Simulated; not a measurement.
# HAs3, HSE06 with spin-orbit coupling: a self-consistent calculation at fixed positions

Program: an electronic-structure code (development build), plane waves with its own PAW datasets. The cell is a known structure type with other elements put in, at an estimated volume. It was generated, and needn't be a real material.

## Input

Lengths are in Å, energies in eV and positions fractional. Keys for the starting density, mixing and convergence are left out.

```yaml
crystal:
  lattice:
    - [4.001271, 0.0, 0.0]
    - [0.0, 4.001271, 0.0]
    - [0.0, 0.0, 4.001271]
  atoms:
    - { symbol: H, position: [0.0, 0.0, 0.0] }
    - { symbol: As, position: [0.0, 0.5, 0.5] }
    - { symbol: As, position: [0.5, 0.0, 0.5] }
    - { symbol: As, position: [0.5, 0.5, 0.0] }
kpoints:
  mp_grid: { grid: [3, 3, 3], shift: [0, 0, 0] }
magnetization:
  noncollinear: true
  spin_orbit: true
scf:
  occupations: { method: fermi_dirac }
hamiltonian:
  pseudopotentials: { kind: paw_fr }
  xc: hse06
basis:
  ecutwfc: 420
```

## Result

The hybrid ran on the mesh above. Its free energy and density were then corrected to a 5×5×5 mesh, by adding the change that a PBE run showed between the two meshes.

- Free energy: -14581.8577 eV per cell, -3645.4644 eV per atom (its zero depends on the PAW datasets)
- Valence electrons: 46
- k-points at the start of the run: 4
- Spin: spinor wavefunctions, with every site's spin moment under 0.01 μB

Electrons near each atom are the smooth valence density's integral over a sphere (radii in Å: H 0.66, As 1.40). The spheres may overlap, only waves up to 11 Å⁻¹ are summed, and the values aren't ionic charges.

| Atom | Electrons |
|---|---|
| H 1 | 0.48 |
| As 2 | 13.79 |
| As 3 | 13.79 |
| As 4 | 13.79 |

Long-wave Fourier components of the smooth valence density, as its integral over the cell times exp(-iG·r), in electrons:

| h k l | d, Å | Re | Im |
|---|---|---|---|
| 0 0 1 | 4.001 | -10.8 | 0.00 |
| 0 1 0 | 4.001 | -10.8 | 0.00 |
| 1 0 0 | 4.001 | -10.8 | 0.00 |
| 0 1 1 | 2.829 | -8.94 | 0.00 |
| 0 1 -1 | 2.829 | -8.94 | 0.00 |
| 1 0 1 | 2.829 | -8.94 | 0.00 |
| 1 0 -1 | 2.829 | -8.94 | 0.00 |
| 1 1 0 | 2.829 | -8.94 | 0.00 |
| 1 -1 0 | 2.829 | -8.94 | 0.00 |
| 1 1 1 | 2.310 | 24.9 | 0.00 |
| 1 1 -1 | 2.310 | 24.9 | 0.00 |
| 1 -1 1 | 2.310 | 24.9 | 0.00 |
| 1 -1 -1 | 2.310 | 24.9 | 0.00 |
| 0 0 2 | 2.001 | 21.7 | 0.00 |

This state isn't known to be the ground state.
